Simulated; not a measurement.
# Tl2Gd2Ga2, PBE +U: a self-consistent calculation at fixed positions

Program: an electronic-structure code (development build), plane waves with its own PAW datasets. The cell is a known structure type with other elements put in, then strained and with its atoms displaced. It was generated, and needn't be a real material.

## Input

Lengths are in Å, energies in eV and positions fractional. Keys for the starting density, mixing and convergence are left out.

```yaml
crystal:
  lattice:
    - [4.139042, 0.004448, -0.003793]
    - [0.004448, 4.146757, -0.00041]
    - [-0.008026, -0.000867, 8.75027]
  atoms:
    - { symbol: Tl, position: [0.999365, 0.974995, 0.028652] }
    - { symbol: Tl, position: [0.517367, 0.458091, 0.993806] }
    - { symbol: Gd, position: [0.089407, 0.536489, 0.302877], spin: 7.0 }
    - { symbol: Gd, position: [0.451712, 0.876798, 0.721896], spin: 7.0 }
    - { symbol: Ga, position: [0.019315, 0.537902, 0.58786] }
    - { symbol: Ga, position: [0.484714, 0.993585, 0.40234] }
kpoints:
  mp_grid: { grid: [4, 4, 2], shift: [0.0, 0.0, 0.5] }
magnetization:
  spin_polarized: true
scf:
  occupations: { method: fermi_dirac, width: 0.1317 }
hamiltonian:
  pseudopotentials: { kind: paw }
  xc: pbe
  hubbard:
    projectors: all-electron-ortho-atomic
    sites: [{ species: Gd, l: f, u: 7.52, j: 0.61 }]
basis:
  ecutwfc: 420
```

## Result

- Free energy: -49117.0701 eV per cell, -8186.1784 eV per atom (its zero depends on the PAW datasets)
- Energy extrapolated to zero smearing: -49116.9315 eV per cell
- Valence electrons: 88
- k-points at the start of the run: 16
- Spin: collinear
- Total spin moment of the cell: about 15.2 μB

Electrons near each atom are the smooth valence density's integral over a sphere (radii in Å: Tl 1.40, Gd 1.40, Ga 1.40). The spheres may overlap, only waves up to 11 Å⁻¹ are summed, and the values aren't ionic charges. The spin moments are the program's own, from other spheres that don't overlap.

| Atom | Electrons | Spin moment, μB |
|---|---|---|
| Tl 1 | 11.44 | 0.01 |
| Tl 2 | 11.46 | 0.02 |
| Gd 3 | 15.89 | 7.06 |
| Gd 4 | 15.81 | 7.07 |
| Ga 5 | 12.15 | 0.04 |
| Ga 6 | 12.00 | 0.03 |

Long-wave Fourier components of the smooth valence density, as its integral over the cell times exp(-iG·r), in electrons:

| h k l | d, Å | Re | Im |
|---|---|---|---|
| 0 0 1 | 8.750 | -5.27 | -1.67 |
| 0 0 2 | 4.375 | 3.56 | 1.60 |
| 0 1 0 | 4.147 | -2.94 | 14.1 |
| 1 0 0 | 4.139 | -1.34 | -12.1 |
| 0 1 -1 | 3.748 | 9.06 | -12.8 |
| 0 1 1 | 3.747 | -3.97 | 1.30 |
| 1 0 -1 | 3.744 | 0.79 | 17.7 |
| 1 0 1 | 3.739 | -4.28 | -6.39 |
| 0 1 -2 | 3.010 | -3.40 | -13.0 |
| 1 0 -2 | 3.010 | 0.85 | 17.9 |
| 0 1 2 | 3.009 | 2.99 | -3.68 |
| 1 0 2 | 3.004 | 5.12 | -3.46 |
| 1 1 0 | 2.933 | -15.9 | 2.35 |
| 1 -1 0 | 2.926 | -23.6 | 2.89 |

This state isn't known to be the ground state.
